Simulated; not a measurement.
# RuOs, HSE06 with spin-orbit coupling: a self-consistent calculation at fixed positions

Program: an electronic-structure code (development build), plane waves with its own PAW datasets. The cell is a known structure type with other elements put in, at an estimated volume. It was generated, and needn't be a real material.

## Input

Lengths are in Å, energies in eV and positions fractional. Keys for the starting density, mixing and convergence are left out.

```yaml
crystal:
  lattice:
    - [3.125025, 0.0, 0.0]
    - [0.0, 3.125025, 0.0]
    - [0.0, 0.0, 3.125025]
  atoms:
    - { symbol: Ru, position: [0.5, 0.5, 0.5] }
    - { symbol: Os, position: [0.0, 0.0, 0.0] }
kpoints:
  mp_grid: { grid: [4, 4, 4], shift: [0, 0, 0] }
magnetization:
  noncollinear: true
  spin_orbit: true
scf:
  occupations: { method: gaussian, width: 0.0101 }
hamiltonian:
  pseudopotentials: { kind: paw_fr }
  xc: hse06
basis:
  ecutwfc: 420
```

## Result

The hybrid ran on the mesh above. Its free energy and density were then corrected to a 6×6×6 mesh, by adding the change that a PBE run showed between the two meshes.

- Free energy: -17272.1775 eV per cell, -8636.0888 eV per atom (its zero depends on the PAW datasets)
- Valence electrons: 32
- Spin: spinor wavefunctions, with every site's spin moment under 0.01 μB

Electrons near each atom are the smooth valence density's integral over a sphere (radii in Å: Ru 1.40, Os 1.40). The spheres may overlap, only waves up to 11 Å⁻¹ are summed, and the values aren't ionic charges.

| Atom | Electrons |
|---|---|
| Ru 1 | 15.25 |
| Os 2 | 14.77 |

Long-wave Fourier components of the smooth valence density, as its integral over the cell times exp(-iG·r), in electrons:

| h k l | d, Å | Re | Im |
|---|---|---|---|
| 0 0 1 | 3.125 | -0.58 | 0.00 |
| 0 1 0 | 3.125 | -0.58 | 0.00 |
| 1 0 0 | 3.125 | -0.58 | 0.00 |
| 0 1 1 | 2.210 | 12.7 | 0.00 |
| 0 1 -1 | 2.210 | 12.7 | 0.00 |
| 1 0 1 | 2.210 | 12.7 | 0.00 |
| 1 0 -1 | 2.210 | 12.7 | 0.00 |
| 1 1 0 | 2.210 | 12.7 | 0.00 |
| 1 -1 0 | 2.210 | 12.7 | 0.00 |
| 1 1 1 | 1.804 | -0.62 | 0.00 |
| 1 1 -1 | 1.804 | -0.63 | 0.00 |
| 1 -1 1 | 1.804 | -0.63 | 0.00 |
| 1 -1 -1 | 1.804 | -0.63 | 0.00 |
| 0 0 2 | 1.562 | 6.31 | 0.00 |

A later search on this cell and these settings reached a lower state, so the state above isn't the ground state.
